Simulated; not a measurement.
# Cr5Ru, HSE06: a self-consistent calculation at fixed positions

Program: an electronic-structure code (development build), plane waves with its own PAW datasets. The cell is a known structure type with other elements put in, at an estimated volume. It was generated, and needn't be a real material.

## Input

Lengths are in Å, energies in eV and positions fractional. Keys for the starting density, mixing and convergence are left out.

```yaml
crystal:
  lattice:
    - [0.0, 3.239512, 3.239512]
    - [3.239512, 0.0, 3.239512]
    - [3.239512, 3.239512, 0.0]
  atoms:
    - { symbol: Cr, position: [0.625, 0.625, 0.625] }
    - { symbol: Cr, position: [0.125, 0.625, 0.625] }
    - { symbol: Cr, position: [0.625, 0.625, 0.125] }
    - { symbol: Cr, position: [0.625, 0.125, 0.625] }
    - { symbol: Ru, position: [0.0, 0.0, 0.0] }
    - { symbol: Cr, position: [0.25, 0.25, 0.25] }
kpoints:
  mp_grid: { grid: [3, 3, 3], shift: [0, 0, 0] }
magnetization:
  spin_polarized: false
scf:
  occupations: { method: fermi_dirac }
hamiltonian:
  pseudopotentials: { kind: paw }
  xc: hse06
basis:
  ecutwfc: 420
```

## Result

The hybrid ran on the mesh above. Its free energy and density were then corrected to a 5×5×5 mesh, by adding the change that a PBE run showed between the two meshes.

- Free energy: -22756.7741 eV per cell, -3792.7957 eV per atom (its zero depends on the PAW datasets)
- Valence electrons: 86
- k-points at the start of the run: 4
- Spin: not polarised

Electrons near each atom are the smooth valence density's integral over a sphere (radii in Å: Cr 1.40, Ru 1.40). The spheres may overlap, only waves up to 11 Å⁻¹ are summed, and the values aren't ionic charges.

| Atom | Electrons |
|---|---|
| Cr 1 | 14.53 |
| Cr 2 | 14.53 |
| Cr 3 | 14.53 |
| Cr 4 | 14.53 |
| Ru 5 | 15.41 |
| Cr 6 | 13.66 |

Long-wave Fourier components of the smooth valence density, as its integral over the cell times exp(-iG·r), in electrons:

| h k l | d, Å | Re | Im |
|---|---|---|---|
| 0 0 1 | 3.741 | -3.71 | 4.48 |
| 0 1 0 | 3.741 | -3.71 | 4.48 |
| 1 0 0 | 3.741 | -3.71 | 4.48 |
| 1 1 1 | 3.741 | -3.71 | -4.48 |
| 0 1 1 | 3.240 | 0.47 | 0.00 |
| 1 0 1 | 3.240 | 0.47 | 0.00 |
| 1 1 0 | 3.240 | 0.47 | 0.00 |
| 0 1 -1 | 2.291 | 14.6 | 0.00 |
| 1 0 -1 | 2.291 | 14.6 | 0.00 |
| 1 1 2 | 2.291 | 14.6 | 0.00 |
| 1 2 1 | 2.291 | 14.6 | 0.00 |
| 1 -1 0 | 2.291 | 14.6 | 0.00 |
| 2 1 1 | 2.291 | 14.6 | 0.00 |
| 0 1 2 | 1.954 | 14.4 | 15.2 |

This state isn't known to be the ground state.
